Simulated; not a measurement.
# Li4Sb4Sr3, LDA: a self-consistent calculation at fixed positions

Program: an electronic-structure code (development build), plane waves with its own PAW datasets. The cell is a crystal's, with a point defect. It was generated, and needn't be a real material.

## Input

Lengths are in Å, energies in eV and positions fractional. Keys for the starting density, mixing and convergence are left out.

```yaml
crystal:
  lattice:
    - [0.0234, 5.022453, -0.036722]
    - [-0.031731, -0.056438, 7.647203]
    - [8.223719, 2.577423, -3.87547]
  atoms:
    - { symbol: Li, position: [0.483782, 0.008652, 0.043213] }
    - { symbol: Sb, position: [0.943944, 0.348494, 0.06553] }
    - { symbol: Sb, position: [0.011052, 0.682849, 0.991286] }
    - { symbol: Sb, position: [0.312633, 0.236653, 0.39274] }
    - { symbol: Sb, position: [0.679518, 0.819903, 0.608142] }
    - { symbol: Sr, position: [0.37496, 0.633278, 0.273439] }
    - { symbol: Sr, position: [0.604761, 0.369786, 0.737609] }
    - { symbol: Li, position: [0.793418, 0.380424, 0.37135] }
    - { symbol: Li, position: [0.16895, 0.036761, 0.66566] }
    - { symbol: Sr, position: [0.782903, 0.00698, 0.37829] }
    - { symbol: Li, position: [0.2188, 0.641043, 0.650556] }
kpoints:
  mp_grid: { grid: [4, 3, 3], shift: [0.5, 0.5, 0.0] }
magnetization:
  spin_polarized: false
scf:
  occupations: { method: fermi_dirac }
  lower_state_search: "off"
hamiltonian:
  pseudopotentials: { kind: paw }
  xc: lda
basis:
  ecutwfc: 420
```

## Result

- Free energy: -36489.5274 eV per cell, -3317.2298 eV per atom (its zero depends on the PAW datasets)
- Energy extrapolated to zero smearing: -36489.5120 eV per cell
- Valence electrons: 102
- k-points at the start of the run: 18
- Spin: not polarised

Electrons near each atom are the smooth valence density's integral over a sphere (radii in Å: Li 1.40, Sb 1.40, Sr 1.40). The spheres may overlap, only waves up to 11 Å⁻¹ are summed, and the values aren't ionic charges.

| Atom | Electrons |
|---|---|
| Li 1 | 2.32 |
| Sb 2 | 13.14 |
| Sb 3 | 13.13 |
| Sb 4 | 13.27 |
| Sb 5 | 13.20 |
| Sr 6 | 8.03 |
| Sr 7 | 7.99 |
| Li 8 | 2.81 |
| Li 9 | 2.52 |
| Sr 10 | 8.22 |
| Li 11 | 2.60 |

Long-wave Fourier components of the smooth valence density, as its integral over the cell times exp(-iG·r), in electrons:

| h k l | d, Å | Re | Im |
|---|---|---|---|
| 0 0 1 | 8.196 | -5.56 | -8.88 |
| 0 1 -1 | 6.951 | -7.51 | 1.82 |
| 0 1 0 | 6.908 | -7.78 | -0.64 |
| 1 0 1 | 4.814 | 15.3 | -5.17 |
| 1 0 0 | 4.789 | 4.35 | 6.98 |
| 0 1 -2 | 4.463 | -12.0 | 0.17 |
| 0 1 1 | 4.428 | -27.2 | 4.42 |
| 1 -1 1 | 4.226 | -17.5 | -7.65 |
| 1 1 0 | 4.170 | -13.9 | 7.46 |
| 0 0 2 | 4.098 | 11.6 | -2.64 |
| 0 2 -1 | 3.823 | 9.95 | -2.97 |
| 1 -1 2 | 3.775 | 1.07 | 5.05 |
| 1 -1 0 | 3.737 | -0.50 | 3.77 |
| 1 1 1 | 3.721 | 3.15 | -3.83 |

This state isn't known to be the ground state.
